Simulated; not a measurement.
# CuNMn3, HSE06: a self-consistent calculation at fixed positions

Program: an electronic-structure code (development build), plane waves with its own PAW datasets. The cell is a known structure type with other elements put in, then strained and with its atoms displaced. It was generated, and needn't be a real material.

## Input

Lengths are in Å, energies in eV and positions fractional. Keys for the starting density, mixing and convergence are left out.

```yaml
crystal:
  lattice:
    - [3.901616, 0.014873, -0.001974]
    - [0.014873, 3.884699, -1.1e-05]
    - [-0.001974, -1.1e-05, 3.918045]
  atoms:
    - { symbol: Cu, position: [0.004032, 0.021243, 0.026809] }
    - { symbol: "N", position: [0.522647, 0.459171, 0.466441] }
    - { symbol: Mn, position: [0.993711, 0.51468, 0.565973] }
    - { symbol: Mn, position: [0.508026, 0.938423, 0.511483] }
    - { symbol: Mn, position: [0.517429, 0.488999, 0.042827] }
kpoints:
  mp_grid: { grid: [3, 3, 3], shift: [0, 0, 0] }
magnetization:
  spin_polarized: false
scf:
  occupations: { method: fermi_dirac }
hamiltonian:
  pseudopotentials: { kind: paw }
  xc: hse06
basis:
  ecutwfc: 420
```

## Result

The hybrid ran on the mesh above. Its free energy and density were then corrected to a 5×5×5 mesh, by adding the change that a PBE run showed between the two meshes.

- Free energy: -18694.7837 eV per cell, -3738.9567 eV per atom (its zero depends on the PAW datasets)
- Valence electrons: 69
- k-points at the start of the run: 14
- Spin: not polarised

Electrons near each atom are the smooth valence density's integral over a sphere (radii in Å: Cu 1.40, N 1.02, Mn 1.40). The spheres may overlap, only waves up to 11 Å⁻¹ are summed, and the values aren't ionic charges.

| Atom | Electrons |
|---|---|
| Cu 1 | 18.60 |
| N 2 | 5.30 |
| Mn 3 | 14.86 |
| Mn 4 | 14.94 |
| Mn 5 | 15.29 |

Long-wave Fourier components of the smooth valence density, as its integral over the cell times exp(-iG·r), in electrons:

| h k l | d, Å | Re | Im |
|---|---|---|---|
| 0 0 1 | 3.918 | 0.85 | -1.03 |
| 1 0 0 | 3.901 | 0.49 | 2.53 |
| 0 1 0 | 3.885 | -0.42 | 1.70 |
| 1 0 -1 | 2.766 | 8.09 | -4.82 |
| 1 1 0 | 2.763 | 7.64 | -5.07 |
| 1 0 1 | 2.763 | 8.31 | 3.59 |
| 0 1 1 | 2.759 | 5.74 | -8.64 |
| 0 1 -1 | 2.759 | 8.35 | -3.98 |
| 1 -1 0 | 2.742 | 7.77 | 1.45 |
| 1 1 -1 | 2.259 | 33.6 | 8.61 |
| 1 1 1 | 2.257 | 32.9 | -8.92 |
| 1 -1 -1 | 2.247 | 33.1 | 6.94 |
| 1 -1 1 | 2.246 | 32.6 | -10.3 |
| 0 0 2 | 1.959 | 30.8 | -13.1 |

This state isn't known to be the ground state.
